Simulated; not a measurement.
# Sb4Pd4, PBE with spin-orbit coupling: a self-consistent calculation at fixed positions

Program: an electronic-structure code (development build), plane waves with its own PAW datasets. The cell is a known structure type with other elements put in, at an estimated volume. It was generated, and needn't be a real material.

## Input

Lengths are in Å, energies in eV and positions fractional. Keys for the starting density, mixing and convergence are left out.

```yaml
crystal:
  lattice:
    - [4.712218, 4.712218, 0.0]
    - [4.712218, -4.712218, 0.0]
    - [0.0, 0.0, 3.84563]
  atoms:
    - { symbol: Sb, position: [0.25, 0.75, 0.5] }
    - { symbol: Sb, position: [0.75, 0.25, 0.5] }
    - { symbol: Sb, position: [0.25, 0.25, 0.5] }
    - { symbol: Sb, position: [0.75, 0.75, 0.5] }
    - { symbol: Pd, position: [0.0, 0.0, 0.0], spin: 1, spin_axis: [0.0, 0.0, 1.0] }
    - { symbol: Pd, position: [0.5, 0.5, 0.0], spin: 1, spin_axis: [0.0, 0.0, 1.0] }
    - { symbol: Pd, position: [0.0, 0.5, 0.0], spin: 1, spin_axis: [0.0, 0.0, 1.0] }
    - { symbol: Pd, position: [0.5, 0.0, 0.0], spin: 1, spin_axis: [0.0, 0.0, 1.0] }
kpoints:
  mp_grid: { grid: [3, 3, 5], shift: [0.0, 0.0, 0.5] }
magnetization:
  noncollinear: true
  spin_orbit: true
scf:
  occupations: { method: fermi_dirac }
hamiltonian:
  pseudopotentials: { kind: paw_fr }
  xc: pbe
basis:
  ecutwfc: 420
```

## Result

- Free energy: -53849.0873 eV per cell, -6731.1359 eV per atom (its zero depends on the PAW datasets)
- Energy extrapolated to zero smearing: -53849.0524 eV per cell
- Valence electrons: 132
- k-points at the start of the run: 9
- Spin: spinor wavefunctions, with every site's spin moment under 0.01 μB

Electrons near each atom are the smooth valence density's integral over a sphere (radii in Å: Sb 1.40, Pd 1.40). The spheres may overlap, only waves up to 11 Å⁻¹ are summed, and the values aren't ionic charges.

| Atom | Electrons |
|---|---|
| Sb 1 | 12.95 |
| Sb 2 | 12.95 |
| Sb 3 | 12.95 |
| Sb 4 | 12.95 |
| Pd 5 | 17.12 |
| Pd 6 | 17.12 |
| Pd 7 | 17.12 |
| Pd 8 | 17.12 |

Long-wave Fourier components of the smooth valence density, as its integral over the cell times exp(-iG·r), in electrons:

| h k l | d, Å | Re | Im |
|---|---|---|---|
| 0 0 1 | 3.846 | 12.7 | 0.00 |
| 0 2 0 | 3.332 | 12.0 | 0.00 |
| 2 0 0 | 3.332 | 12.0 | 0.00 |
| 0 2 1 | 2.518 | 69.8 | 0.00 |
| 0 2 -1 | 2.518 | 69.8 | 0.00 |
| 2 0 1 | 2.518 | 69.8 | 0.00 |
| 2 0 -1 | 2.518 | 69.8 | 0.00 |
| 2 2 0 | 2.356 | 65.0 | 0.00 |
| 2 -2 0 | 2.356 | 65.0 | 0.00 |
| 2 2 1 | 2.009 | 6.25 | 0.00 |
| 2 2 -1 | 2.009 | 6.25 | 0.00 |
| 2 -2 1 | 2.009 | 6.25 | 0.00 |
| 2 -2 -1 | 2.009 | 6.25 | 0.00 |
| 0 0 2 | 1.923 | 50.2 | 0.00 |

This state isn't known to be the ground state.
